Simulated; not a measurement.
# Cs4S4Pd4, a composed functional +U: a self-consistent calculation at fixed positions

Program: an electronic-structure code (development build), plane waves with its own PAW datasets. The cell is a known structure type with other elements put in, at an estimated volume. It was generated, and needn't be a real material.

## Input

Lengths are in Å, energies in eV and positions fractional. Keys for the starting density, mixing and convergence are left out.

```yaml
crystal:
  lattice:
    - [0.0, 0.0, 6.3434]
    - [5.222767, -5.222767, 3.1717]
    - [5.222767, 5.222767, -3.1717]
  atoms:
    - { symbol: Cs, position: [0.75, 0.184, 0.184] }
    - { symbol: Cs, position: [0.066, 0.184, 0.816] }
    - { symbol: Cs, position: [0.75, 0.816, 0.816] }
    - { symbol: Cs, position: [0.434, 0.816, 0.184] }
    - { symbol: S, position: [0.25, 0.186, 0.186] }
    - { symbol: S, position: [0.564, 0.186, 0.814] }
    - { symbol: S, position: [0.25, 0.814, 0.814] }
    - { symbol: S, position: [0.936, 0.814, 0.186] }
    - { symbol: Pd, position: [0.397, 0.206, 0.5] }
    - { symbol: Pd, position: [0.397, 0.5, 0.794] }
    - { symbol: Pd, position: [0.103, 0.794, 0.5] }
    - { symbol: Pd, position: [0.103, 0.5, 0.206] }
kpoints:
  mp_grid: { grid: [4, 3, 3], shift: [0.0, 0.0, 0.0] }
magnetization:
  spin_polarized: false
scf:
  occupations: { method: fermi_dirac, width: 0.0495 }
  lower_state_search: "off"
hamiltonian:
  pseudopotentials: { kind: paw }
  xc: { exchange: { slater: 0.51, rpw86: 0.49 }, correlation: pbesol }
  hubbard:
    projectors: all-electron-ortho-atomic
    sites: [{ species: Pd, l: d, u_eff: 3.25 }]
basis:
  ecutwfc: 420
```

## Result

- Free energy: -53556.1681 eV per cell, -4463.0140 eV per atom (its zero depends on the PAW datasets)
- Energy extrapolated to zero smearing: -53556.1108 eV per cell
- Valence electrons: 132
- k-points at the start of the run: 14
- Spin: not polarised

Electrons near each atom are the smooth valence density's integral over a sphere (radii in Å: Cs 1.40, S 1.32, Pd 1.40). The spheres may overlap, only waves up to 11 Å⁻¹ are summed, and the values aren't ionic charges.

| Atom | Electrons |
|---|---|
| Cs 1 | 6.78 |
| Cs 2 | 6.78 |
| Cs 3 | 6.78 |
| Cs 4 | 6.78 |
| S 5 | 5.51 |
| S 6 | 5.51 |
| S 7 | 5.51 |
| S 8 | 5.51 |
| Pd 9 | 17.27 |
| Pd 10 | 17.27 |
| Pd 11 | 17.27 |
| Pd 12 | 17.27 |

Eigenvalues of the Hubbard occupation matrices (for one spin):

- Pd 9 4d: 0.87 0.89 0.97 1.00 1.00
- Pd 10 4d: 0.87 0.89 0.97 1.00 1.00
- Pd 11 4d: 0.87 0.89 0.97 1.00 1.00
- Pd 12 4d: 0.87 0.89 0.97 1.00 1.00

Long-wave Fourier components of the smooth valence density, as its integral over the cell times exp(-iG·r), in electrons:

| h k l | d, Å | Re | Im |
|---|---|---|---|
| 0 0 1 | 7.386 | -4.19 | 0.00 |
| 0 1 0 | 7.386 | -4.19 | 0.00 |
| 1 0 0 | 5.422 | 0.00 | -36.1 |
| 1 0 -1 | 5.422 | 0.00 | 36.1 |
| 1 1 0 | 5.422 | 0.00 | 36.1 |
| 1 1 -1 | 5.422 | 0.00 | -36.1 |
| 0 1 1 | 5.223 | -10.2 | 0.00 |
| 0 1 -1 | 5.223 | -10.2 | 0.00 |
| 1 0 1 | 3.761 | 0.00 | -7.23 |
| 1 0 -2 | 3.761 | 0.00 | 7.23 |
| 1 1 1 | 3.761 | 0.00 | 7.23 |
| 1 1 -2 | 3.761 | 0.00 | -7.23 |
| 1 2 0 | 3.761 | 0.00 | 7.23 |
| 1 2 -1 | 3.761 | 0.00 | -7.23 |

This state isn't known to be the ground state.
